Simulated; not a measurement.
# NdF3Cs, PBE +U with spin-orbit coupling: a self-consistent calculation at fixed positions

Program: an electronic-structure code (development build), plane waves with its own PAW datasets. The cell is a known structure type with other elements put in, at an estimated volume, with no exact symmetry. It was generated, and needn't be a real material.

## Input

Lengths are in Å, energies in eV and positions fractional. Keys for the starting density, mixing and convergence are left out.

```yaml
crystal:
  lattice:
    - [4.95611151, 0.0, 0.0]
    - [0.0, 4.95611151, 0.0]
    - [0.0, 0.0, 4.95611151]
  atoms:
    - { symbol: Nd, position: [0.000203328, 0.006015648, 0.002458297] }
    - { symbol: F, position: [0.486444888, 0.001924896, 0.00024896] }
    - { symbol: F, position: [0.998105399, 0.497435576, 0.996348805] }
    - { symbol: F, position: [0.99496002, 0.992132864, 0.492527814] }
    - { symbol: Cs, position: [0.48827181, 0.491297678, 0.487617989] }
kpoints:
  mp_grid: { grid: [4, 4, 4], shift: [0.5, 0.5, 0.5] }
magnetization:
  noncollinear: true
  spin_orbit: true
scf:
  occupations: { method: fermi_dirac, width: 0.0181 }
hamiltonian:
  pseudopotentials: { kind: paw_fr }
  xc: pbe
  hubbard:
    projectors: all-electron-ortho-atomic
    sites: [{ species: Nd, l: f, u: 7.06, j: 0.58 }]
basis:
  ecutwfc: 420
```

## Result

- Free energy: -15443.6678 eV per cell, -3088.7336 eV per atom (its zero depends on the PAW datasets)
- Energy extrapolated to zero smearing: -15443.6678 eV per cell
- Valence electrons: 44
- k-points at the start of the run: 32
- Spin: spinor wavefunctions, with every site's spin moment under 0.01 μB

Electrons near each atom are the smooth valence density's integral over a sphere (radii in Å: Nd 1.40, F 0.96, Cs 1.40). The spheres may overlap, only waves up to 11 Å⁻¹ are summed, and the values aren't ionic charges.

| Atom | Electrons |
|---|---|
| Nd 1 | 11.70 |
| F 2 | 6.69 |
| F 3 | 6.69 |
| F 4 | 6.69 |
| Cs 5 | 6.67 |

Eigenvalues of the Hubbard occupation matrices (spin and orbital together):

- Nd 1 4f: 0.00 0.00 0.00 0.00 0.01 0.01 0.01 0.01 0.01 0.01 0.99 0.99 0.99 0.99

Long-wave Fourier components of the smooth valence density, as its integral over the cell times exp(-iG·r), in electrons:

| h k l | d, Å | Re | Im |
|---|---|---|---|
| 0 0 1 | 4.956 | 11.1 | -0.77 |
| 0 1 0 | 4.956 | 11.1 | -0.56 |
| 1 0 0 | 4.956 | 11.1 | -0.71 |
| 0 1 1 | 3.505 | 5.97 | -0.80 |
| 0 1 -1 | 3.505 | 5.98 | -0.31 |
| 1 0 1 | 3.505 | 5.97 | -0.30 |
| 1 0 -1 | 3.505 | 6.01 | -0.40 |
| 1 1 0 | 3.505 | 5.94 | 0.08 |
| 1 -1 0 | 3.505 | 6.01 | -0.29 |
| 1 1 1 | 2.861 | -12.4 | -2.25 |
| 1 1 -1 | 2.861 | -12.4 | -0.91 |
| 1 -1 1 | 2.861 | -12.4 | -0.89 |
| 1 -1 -1 | 2.861 | -12.4 | 0.46 |
| 0 0 2 | 2.478 | 21.8 | 0.79 |

A later search on this cell and these settings reached a state 549 meV per atom lower, so the state above isn't the ground state. An open f shell has many self-consistent states, and a run often ends in a higher one.
